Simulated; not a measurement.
# ZrK2B2O6C, PBE: a self-consistent calculation at fixed positions

Program: an electronic-structure code (development build), plane waves with its own PAW datasets. The cell is a crystal's, with a point defect. It was generated, and needn't be a real material.

## Input

Lengths are in Å, energies in eV and positions fractional. Keys for the starting density, mixing and convergence are left out.

```yaml
crystal:
  lattice:
    - [2.628582, 4.596311, 0.040477]
    - [-2.715866, 4.646704, 0.000651]
    - [0.073114, -3.054759, 5.886588]
  atoms:
    - { symbol: Zr, position: [0.015408, 0.987077, 0.966867] }
    - { symbol: K, position: [0.2178, 0.213873, 0.616888] }
    - { symbol: K, position: [0.780492, 0.813766, 0.342307] }
    - { symbol: B, position: [0.419204, 0.399025, 0.213249] }
    - { symbol: B, position: [0.574326, 0.620853, 0.764411] }
    - { symbol: O, position: [0.275188, 0.257739, 0.223538] }
    - { symbol: O, position: [0.747316, 0.220535, 0.217575] }
    - { symbol: O, position: [0.258111, 0.664528, 0.187545] }
    - { symbol: O, position: [0.332977, 0.694763, 0.783887] }
    - { symbol: O, position: [0.735469, 0.724804, 0.779127] }
    - { symbol: O, position: [0.736029, 0.271021, 0.786391] }
    - { symbol: C, position: [0.462061, 0.455992, 0.061525] }
kpoints:
  mp_grid: { grid: [4, 4, 3], shift: [0.5, 0.5, 0.0] }
magnetization:
  spin_polarized: true
scf:
  occupations: { method: fermi_dirac }
hamiltonian:
  pseudopotentials: { kind: paw }
  xc: pbe
total_charge: -1
basis:
  ecutwfc: 420
```

## Result

- Free energy: -11215.6231 eV per cell, -934.6353 eV per atom (its zero depends on the PAW datasets)
- Energy extrapolated to zero smearing: -11215.5670 eV per cell
- Valence electrons: 77
- k-points at the start of the run: 24
- Spin: collinear
- Total spin moment of the cell: about 0.6 μB

Electrons near each atom are the smooth valence density's integral over a sphere (radii in Å: Zr 1.40, K 1.40, B 1.15, O 0.95, C 1.06). The spheres may overlap, only waves up to 11 Å⁻¹ are summed, and the values aren't ionic charges. The spin moments are the program's own, from other spheres that don't overlap.

| Atom | Electrons | Spin moment, μB |
|---|---|---|
| Zr 1 | 10.48 | 0.15 |
| K 2 | 7.94 | 0.00 |
| K 3 | 7.95 | 0.01 |
| B 4 | 6.52 | 0.00 |
| B 5 | 6.56 | 0.01 |
| O 6 | 5.92 | 0.00 |
| O 7 | 5.83 | 0.01 |
| O 8 | 6.21 | 0.01 |
| O 9 | 6.15 | 0.00 |
| O 10 | 6.07 | 0.00 |
| O 11 | 5.77 | 0.00 |
| C 12 | 4.87 | 0.02 |

Long-wave Fourier components of the smooth valence density, as its integral over the cell times exp(-iG·r), in electrons:

| h k l | d, Å | Re | Im |
|---|---|---|---|
| 0 0 1 | 5.900 | 11.6 | -0.18 |
| 0 1 0 | 4.501 | 1.01 | -1.75 |
| 1 1 -1 | 4.461 | 5.88 | 0.25 |
| 1 0 0 | 4.460 | -0.53 | -0.89 |
| 0 1 -1 | 4.141 | 5.10 | 1.41 |
| 1 1 0 | 4.111 | 10.6 | 4.40 |
| 1 0 -1 | 4.045 | 4.55 | -1.07 |
| 1 0 1 | 3.213 | -1.89 | -0.94 |
| 0 1 1 | 3.196 | -4.31 | 1.42 |
| 1 1 -2 | 3.181 | 1.03 | -2.48 |
| 0 0 2 | 2.950 | -20.5 | -0.80 |
| 0 1 -2 | 2.831 | 19.4 | -5.86 |
| 1 1 1 | 2.822 | 27.0 | 3.58 |
| 1 0 -2 | 2.779 | 22.0 | -7.49 |

This state isn't known to be the ground state.
